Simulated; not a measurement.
# Sn4Nb12, PBE +U: a self-consistent calculation at fixed positions

Program: an electronic-structure code (development build), plane waves with its own PAW datasets. The cell matches entry 1538263 of the Crystallography Open Database, at 0.975 times its volume per atom.

## Input

Lengths are in Å, energies in eV and positions fractional. Keys for the starting density, mixing and convergence are left out.

```yaml
crystal:
  lattice:
    - [5.22856626, 5.22856626, 0.0]
    - [0.0, 5.22856626, 5.22856626]
    - [5.22856626, 0.0, 5.22856626]
  atoms:
    - { symbol: Sn, position: [0.0, 0.0, 0.0] }
    - { symbol: Sn, position: [0.5, 0.5, 0.5] }
    - { symbol: Sn, position: [0.25, 0.25, 0.25] }
    - { symbol: Sn, position: [0.75, 0.75, 0.75] }
    - { symbol: Nb, position: [0.375, 0.625, 0.875], spin: 1.0 }
    - { symbol: Nb, position: [0.875, 0.125, 0.375], spin: 1.0 }
    - { symbol: Nb, position: [0.125, 0.625, 0.375], spin: 1.0 }
    - { symbol: Nb, position: [0.625, 0.125, 0.875], spin: 1.0 }
    - { symbol: Nb, position: [0.125, 0.875, 0.625], spin: 1.0 }
    - { symbol: Nb, position: [0.625, 0.375, 0.125], spin: 1.0 }
    - { symbol: Nb, position: [0.375, 0.875, 0.125], spin: 1.0 }
    - { symbol: Nb, position: [0.875, 0.375, 0.625], spin: 1.0 }
    - { symbol: Nb, position: [0.375, 0.125, 0.625], spin: 1.0 }
    - { symbol: Nb, position: [0.875, 0.625, 0.125], spin: 1.0 }
    - { symbol: Nb, position: [0.125, 0.375, 0.875], spin: 1.0 }
    - { symbol: Nb, position: [0.625, 0.875, 0.375], spin: 1.0 }
kpoints:
  mp_grid: { grid: [3, 3, 3], shift: [0.0, 0.0, 0.0] }
magnetization:
  spin_polarized: true
scf:
  occupations: { method: fermi_dirac, width: 0.051 }
  lower_state_search: "off"
hamiltonian:
  pseudopotentials: { kind: paw }
  xc: pbe
  hubbard:
    projectors: all-electron-ortho-atomic
    sites: [{ species: Nb, l: d, u_eff: 1.01 }]
basis:
  ecutwfc: 420
```

## Result

- Free energy: -78711.8969 eV per cell, -4919.4936 eV per atom (its zero depends on the PAW datasets)
- Energy extrapolated to zero smearing: -78711.7963 eV per cell
- Valence electrons: 212
- k-points at the start of the run: 4
- Spin: collinear, with every site's spin moment under 0.01 μB

Electrons near each atom are the smooth valence density's integral over a sphere (radii in Å: Sn 1.40, Nb 1.40). The spheres may overlap, only waves up to 11 Å⁻¹ are summed, and the values aren't ionic charges.

| Atom | Electrons |
|---|---|
| Sn 1 | 12.68 |
| Sn 2 | 12.68 |
| Sn 3 | 12.68 |
| Sn 4 | 12.68 |
| Nb 5 | 11.53 |
| Nb 6 | 11.53 |
| Nb 7 | 11.53 |
| Nb 8 | 11.53 |
| Nb 9 | 11.53 |
| Nb 10 | 11.53 |
| Nb 11 | 11.53 |
| Nb 12 | 11.53 |
| Nb 13 | 11.53 |
| Nb 14 | 11.53 |
| Nb 15 | 11.53 |
| Nb 16 | 11.53 |

Long-wave Fourier components of the smooth valence density, as its integral over the cell times exp(-iG·r), in electrons:

| h k l | d, Å | Re | Im |
|---|---|---|---|
| 0 1 -1 | 3.697 | 4.93 | 0.00 |
| 1 0 -1 | 3.697 | 4.93 | 0.00 |
| 1 1 2 | 3.697 | 4.93 | 0.00 |
| 1 2 1 | 3.697 | 4.93 | 0.00 |
| 1 -1 0 | 3.697 | 4.93 | 0.00 |
| 2 1 1 | 3.697 | 4.93 | 0.00 |
| 0 2 2 | 2.614 | 51.6 | 0.00 |
| 2 0 2 | 2.614 | 51.6 | 0.00 |
| 2 2 0 | 2.614 | 51.6 | 0.00 |
| 1 2 3 | 2.338 | -38.7 | 0.00 |
| 1 2 -1 | 2.338 | 38.7 | 0.00 |
| 1 3 2 | 2.338 | 38.7 | 0.00 |
| 1 -2 -1 | 2.338 | -38.7 | 0.00 |
| 1 -1 2 | 2.338 | -38.7 | 0.00 |

This state isn't known to be the ground state.
